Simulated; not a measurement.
# F6FeNb, PBE +U: a self-consistent calculation at fixed positions

Program: an electronic-structure code (development build), plane waves with its own PAW datasets. The cell is disordered. It was generated, and needn't be a real material.

## Input

Lengths are in Å, energies in eV and positions fractional. Keys for the starting density, mixing and convergence are left out.

```yaml
crystal:
  lattice:
    - [4.830886, -0.989018, 0.194517]
    - [0.854448, 4.304548, 0.792376]
    - [-0.019204, -1.303525, 5.606969]
  atoms:
    - { symbol: F, position: [0.343565, 0.231511, 0.231507] }
    - { symbol: F, position: [0.530014, 0.542449, 0.864764] }
    - { symbol: F, position: [0.529176, 0.988696, 0.876757] }
    - { symbol: F, position: [0.783867, 0.828296, 0.100261] }
    - { symbol: F, position: [0.224066, 0.768833, 0.050703] }
    - { symbol: F, position: [0.990531, 0.519177, 0.272129] }
    - { symbol: Fe, position: [0.433679, 0.739867, 0.452173] }
    - { symbol: Nb, position: [0.037502, 0.258276, 0.77855] }
kpoints:
  mp_grid: { grid: [4, 4, 3], shift: [0.5, 0.0, 0.5] }
magnetization:
  spin_polarized: false
scf:
  occupations: { method: methfessel_paxton, width: 0.0152 }
  lower_state_search: "off"
hamiltonian:
  pseudopotentials: { kind: paw }
  xc: pbe
  hubbard:
    projectors: atomic
    sites:
      - { species: Fe, l: d, u_eff: 3.47 }
      - { species: Nb, l: d, u_eff: 3.26 }
basis:
  ecutwfc: 420
```

## Result

- Free energy: -13858.1084 eV per cell, -1732.2635 eV per atom (its zero depends on the PAW datasets)
- Energy extrapolated to zero smearing: -13858.1083 eV per cell
- Valence electrons: 71
- k-points at the start of the run: 24
- Spin: not polarised

Electrons near each atom are the smooth valence density's integral over a sphere (radii in Å: F 0.96, Fe 1.40, Nb 1.40). The spheres may overlap, only waves up to 11 Å⁻¹ are summed, and the values aren't ionic charges.

| Atom | Electrons |
|---|---|
| F 1 | 6.53 |
| F 2 | 6.53 |
| F 3 | 6.51 |
| F 4 | 6.49 |
| F 5 | 6.51 |
| F 6 | 6.50 |
| Fe 7 | 14.47 |
| Nb 8 | 10.44 |

Eigenvalues of the Hubbard occupation matrices (for one spin):

- Fe 7 3d: 0.11 0.15 0.99 1.00 1.00
- Nb 8 4d: 0.09 0.11 0.22 0.51 0.92

Long-wave Fourier components of the smooth valence density, as its integral over the cell times exp(-iG·r), in electrons:

| h k l | d, Å | Re | Im |
|---|---|---|---|
| 0 0 1 | 5.732 | 8.88 | -3.76 |
| 1 0 0 | 4.919 | -10.6 | -10.4 |
| 0 1 0 | 4.455 | -2.91 | 12.5 |
| 1 0 1 | 3.891 | 0.73 | 3.56 |
| 0 1 -1 | 3.599 | -4.51 | -5.70 |
| 1 0 -1 | 3.592 | 8.94 | 5.82 |
| 0 1 1 | 3.441 | 13.9 | 0.12 |
| 1 1 0 | 3.310 | -6.47 | -12.4 |
| 1 -1 0 | 3.294 | -3.76 | 15.0 |
| 1 -1 1 | 2.971 | -4.21 | -5.71 |
| 1 1 1 | 2.891 | 5.53 | 17.8 |
| 0 0 2 | 2.866 | -2.00 | 11.1 |
| 1 1 -1 | 2.842 | -13.0 | 3.19 |
| 1 -1 -1 | 2.753 | 11.9 | -10.2 |

This state isn't known to be the ground state.
